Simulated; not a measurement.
# Fe2N4C2, PBE: a self-consistent calculation at fixed positions

Program: an electronic-structure code (development build), plane waves with its own PAW datasets. The cell matches entry 7054164 of the Crystallography Open Database, at 0.984 times its volume per atom.

## Input

Lengths are in Å, energies in eV and positions fractional. Keys for the starting density, mixing and convergence are left out.

```yaml
crystal:
  lattice:
    - [1.625409, 2.81529, 0.0]
    - [-1.625409, 2.81529, 0.0]
    - [0.0, 0.0, 9.348797]
  atoms:
    - { symbol: Fe, position: [0.0, 0.0, 0.5] }
    - { symbol: Fe, position: [0.0, 0.0, 0.0] }
    - { symbol: "N", position: [0.6667, 0.6666, 0.3795] }
    - { symbol: "N", position: [0.3334, 0.3333, 0.8795] }
    - { symbol: "N", position: [0.6667, 0.6666, 0.1205] }
    - { symbol: "N", position: [0.3333, 0.3333, 0.6205] }
    - { symbol: C, position: [0.6667, 0.6666, 0.25] }
    - { symbol: C, position: [0.3334, 0.3333, 0.75] }
kpoints:
  mp_grid: { grid: [6, 6, 2], shift: [0.0, 0.0, 0.5] }
magnetization:
  spin_polarized: false
scf:
  occupations: { method: methfessel_paxton, width: 0.0838 }
  lower_state_search: "off"
hamiltonian:
  pseudopotentials: { kind: paw }
  xc: pbe
basis:
  ecutwfc: 420
```

## Result

- Free energy: -10994.7744 eV per cell, -1374.3468 eV per atom (its zero depends on the PAW datasets)
- Energy extrapolated to zero smearing: -10994.7770 eV per cell
- Valence electrons: 60
- k-points at the start of the run: 36
- Spin: not polarised

Electrons near each atom are the smooth valence density's integral over a sphere (radii in Å: Fe 1.40, N 1.02, C 1.06). The spheres may overlap, only waves up to 11 Å⁻¹ are summed, and the values aren't ionic charges.

| Atom | Electrons |
|---|---|
| Fe 1 | 15.52 |
| Fe 2 | 15.52 |
| N 3 | 5.35 |
| N 4 | 5.35 |
| N 5 | 5.35 |
| N 6 | 5.35 |
| C 7 | 5.36 |
| C 8 | 5.36 |

Long-wave Fourier components of the smooth valence density, as the integral over the cell of the density times exp(-iG·r), in electrons:

| h k l | d, Å | Re | Im |
|---|---|---|---|
| 0 0 2 | 4.674 | 22.3 | 0.00 |
| 0 1 0 | 2.815 | 13.5 | 0.00 |
| 1 0 0 | 2.815 | 13.5 | 0.00 |
| 1 1 0 | 2.815 | 13.5 | 0.00 |
| 0 1 1 | 2.696 | 10.6 | 0.00 |
| 0 1 -1 | 2.696 | -10.6 | 0.00 |
| 1 0 1 | 2.696 | 10.6 | 0.00 |
| 1 0 -1 | 2.696 | -10.6 | 0.00 |
| 1 1 1 | 2.696 | -10.6 | 0.00 |
| 1 1 -1 | 2.696 | 10.6 | 0.00 |
| 0 1 2 | 2.412 | 21.1 | 0.00 |
| 0 1 -2 | 2.412 | 21.1 | 0.00 |
| 1 0 2 | 2.412 | 21.1 | 0.00 |
| 1 0 -2 | 2.412 | 21.1 | 0.00 |

This state isn't known to be the ground state. Spin polarisation was switched off, and a magnetic state may lie much lower.
